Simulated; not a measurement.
# P2ZrH2O6, r2SCAN: a self-consistent calculation at fixed positions

Program: an electronic-structure code (development build), plane waves with its own PAW datasets. The cell is a slab in vacuum. It was generated, and needn't be a real material.

## Input

Lengths are in Å, energies in eV and positions fractional. Keys for the starting density, mixing and convergence are left out.

```yaml
crystal:
  lattice:
    - [5.478296, 0.0, 0.0]
    - [-0.012467, 5.30209, 0.0]
    - [0.0, 0.0, 15.01008]
  atoms:
    - { symbol: P, position: [0.284426, 0.547517, 0.125491] }
    - { symbol: P, position: [0.717888, 0.058452, 0.238027] }
    - { symbol: Zr, position: [0.021699, 0.037958, 0.029479] }
    - { symbol: H, position: [0.57243, 0.540228, 0.130418] }
    - { symbol: H, position: [0.454875, 0.043836, 0.230242] }
    - { symbol: O, position: [0.232201, 0.323059, 0.082717] }
    - { symbol: O, position: [0.21697, 0.792875, 0.085922] }
    - { symbol: O, position: [0.218362, 0.578641, 0.220903] }
    - { symbol: O, position: [0.794052, 0.285197, 0.273555] }
    - { symbol: O, position: [0.779721, 0.816402, 0.26397] }
    - { symbol: O, position: [0.795427, 0.037625, 0.13339] }
kpoints:
  mp_grid: { grid: [4, 4, 1], shift: [0.0, 0.5, 0.0] }
magnetization:
  spin_polarized: false
scf:
  occupations: { method: fermi_dirac }
  lower_state_search: "off"
hamiltonian:
  pseudopotentials: { kind: paw }
  xc: r2scan
basis:
  ecutwfc: 500
```

## Result

- Free energy: -9152.9365 eV per cell, -832.0851 eV per atom (its zero depends on the PAW datasets)
- Energy extrapolated to zero smearing: -9152.8269 eV per cell
- Valence electrons: 60
- k-points at the start of the run: 8
- Spin: not polarised

Electrons near each atom are the smooth valence density's integral over a sphere (radii in Å: P 1.39, Zr 1.40, H 0.66, O 0.95). The spheres may overlap, only waves up to 11 Å⁻¹ are summed, and the values aren't ionic charges.

| Atom | Electrons |
|---|---|
| P 1 | 10.00 |
| P 2 | 9.99 |
| Zr 3 | 10.33 |
| H 4 | 0.66 |
| H 5 | 0.73 |
| O 6 | 6.12 |
| O 7 | 6.06 |
| O 8 | 5.82 |
| O 9 | 5.97 |
| O 10 | 5.96 |
| O 11 | 5.82 |

Long-wave Fourier components of the smooth valence density, as its integral over the cell times exp(-iG·r), in electrons:

| h k l | d, Å | Re | Im |
|---|---|---|---|
| 0 0 1 | 15.010 | 29.3 | -40.4 |
| 0 0 2 | 7.505 | -7.51 | -24.7 |
| 1 0 0 | 5.478 | 12.8 | -1.26 |
| 0 1 0 | 5.302 | 8.91 | -0.88 |
| 1 0 1 | 5.146 | 14.2 | -15.7 |
| 1 0 -1 | 5.146 | 5.05 | -6.31 |
| 0 0 3 | 5.003 | -0.34 | -2.77 |
| 0 1 1 | 4.999 | 8.40 | -3.26 |
| 0 1 -1 | 4.999 | 7.03 | 1.13 |
| 1 0 2 | 4.425 | -4.76 | -18.4 |
| 1 0 -2 | 4.425 | 16.8 | -10.5 |
| 0 1 2 | 4.330 | 7.17 | -5.35 |
| 0 1 -2 | 4.330 | 5.56 | 0.08 |
| 1 -1 0 | 3.814 | 2.62 | 15.3 |

This state isn't known to be the ground state.
